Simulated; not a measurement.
# Si8C9, PBE: a self-consistent calculation at fixed positions

Program: an electronic-structure code (development build), plane waves with its own PAW datasets. The cell is a slab in vacuum. It was generated, and needn't be a real material.

## Input

Lengths are in Å, energies in eV and positions fractional. Keys for the starting density, mixing and convergence are left out.

```yaml
crystal:
  lattice:
    - [9.43030316, 0.0, 0.0]
    - [-4.71515158, 8.1668821, 0.0]
    - [0.0, 0.0, 12.0]
  atoms:
    - { symbol: Si, position: [0.0, 0.333333333, 0.5] }
    - { symbol: Si, position: [0.0, 0.666666667, 0.5] }
    - { symbol: Si, position: [0.333333333, 0.0, 0.5] }
    - { symbol: Si, position: [0.333333333, 0.333333333, 0.5] }
    - { symbol: Si, position: [0.333333333, 0.666666667, 0.5] }
    - { symbol: Si, position: [0.666666667, 0.0, 0.5] }
    - { symbol: Si, position: [0.666666667, 0.333333333, 0.5] }
    - { symbol: Si, position: [0.666666667, 0.666666667, 0.5] }
    - { symbol: C, position: [0.117830451, 0.235660902, 0.5], spin: 1.0 }
    - { symbol: C, position: [0.111111111, 0.555555556, 0.5] }
    - { symbol: C, position: [0.117830451, 0.882169549, 0.5], spin: 1.0 }
    - { symbol: C, position: [0.444444444, 0.222222222, 0.5] }
    - { symbol: C, position: [0.444444444, 0.555555556, 0.5] }
    - { symbol: C, position: [0.444444444, 0.888888889, 0.5] }
    - { symbol: C, position: [0.777777778, 0.222222222, 0.5] }
    - { symbol: C, position: [0.777777778, 0.555555556, 0.5] }
    - { symbol: C, position: [0.764339098, 0.882169549, 0.5], spin: 1.0 }
kpoints:
  mp_grid: { grid: [3, 3, 1], shift: [0.0, 0.0, 0.0] }
magnetization:
  spin_polarized: true
scf:
  occupations: { method: gaussian, width: 0.0275 }
hamiltonian:
  pseudopotentials: { kind: paw }
  xc: pbe
basis:
  ecutwfc: 420
total_charge: -1
```

## Result

- Free energy: -7332.4817 eV per cell, -431.3225 eV per atom (its zero depends on the PAW datasets)
- Energy extrapolated to zero smearing: -7332.4806 eV per cell
- Valence electrons: 69
- k-points at the start of the run: 3
- Spin: collinear
- Total spin moment of the cell: about 0.8 μB

Electrons near each atom are the smooth valence density's integral over a sphere (radii in Å: Si 1.40, C 1.06). The spheres may overlap, only waves up to 11 Å⁻¹ are summed, and the values aren't ionic charges. The spin moments are the program's own, from other spheres that don't overlap.

| Atom | Electrons | Spin moment, μB |
|---|---|---|
| Si 1 | 4.36 | 0.00 |
| Si 2 | 4.36 | 0.00 |
| Si 3 | 4.36 | 0.00 |
| Si 4 | 4.36 | 0.00 |
| Si 5 | 4.27 | 0.00 |
| Si 6 | 4.36 | 0.00 |
| Si 7 | 4.28 | 0.00 |
| Si 8 | 4.36 | 0.00 |
| C 9 | 3.81 | 0.12 |
| C 10 | 4.11 | 0.02 |
| C 11 | 3.81 | 0.12 |
| C 12 | 4.12 | 0.01 |
| C 13 | 4.11 | 0.02 |
| C 14 | 4.11 | 0.02 |
| C 15 | 4.12 | 0.01 |
| C 16 | 4.12 | 0.01 |
| C 17 | 3.81 | 0.12 |

Long-wave Fourier components of the smooth valence density, as its integral over the cell times exp(-iG·r), in electrons:

| h k l | d, Å | Re | Im |
|---|---|---|---|
| 0 0 1 | 12.000 | -65.0 | 0.00 |
| 0 1 0 | 8.167 | -3.67 | 0.22 |
| 1 0 0 | 8.167 | -3.67 | -0.22 |
| 1 -1 0 | 8.167 | -3.67 | 0.22 |
| 0 1 1 | 6.752 | 3.45 | -0.20 |
| 0 1 -1 | 6.752 | 3.45 | -0.20 |
| 1 0 1 | 6.752 | 3.45 | 0.20 |
| 1 0 -1 | 6.752 | 3.45 | 0.20 |
| 1 -1 1 | 6.752 | 3.45 | -0.20 |
| 1 -1 -1 | 6.752 | 3.45 | -0.20 |
| 0 0 2 | 6.000 | 54.8 | 0.00 |
| 0 1 2 | 4.835 | -2.88 | 0.16 |
| 0 1 -2 | 4.835 | -2.88 | 0.16 |
| 1 0 2 | 4.835 | -2.88 | -0.16 |

A later search on this cell and these settings reached a state 7.8 meV per atom lower, so the state above isn't the ground state.
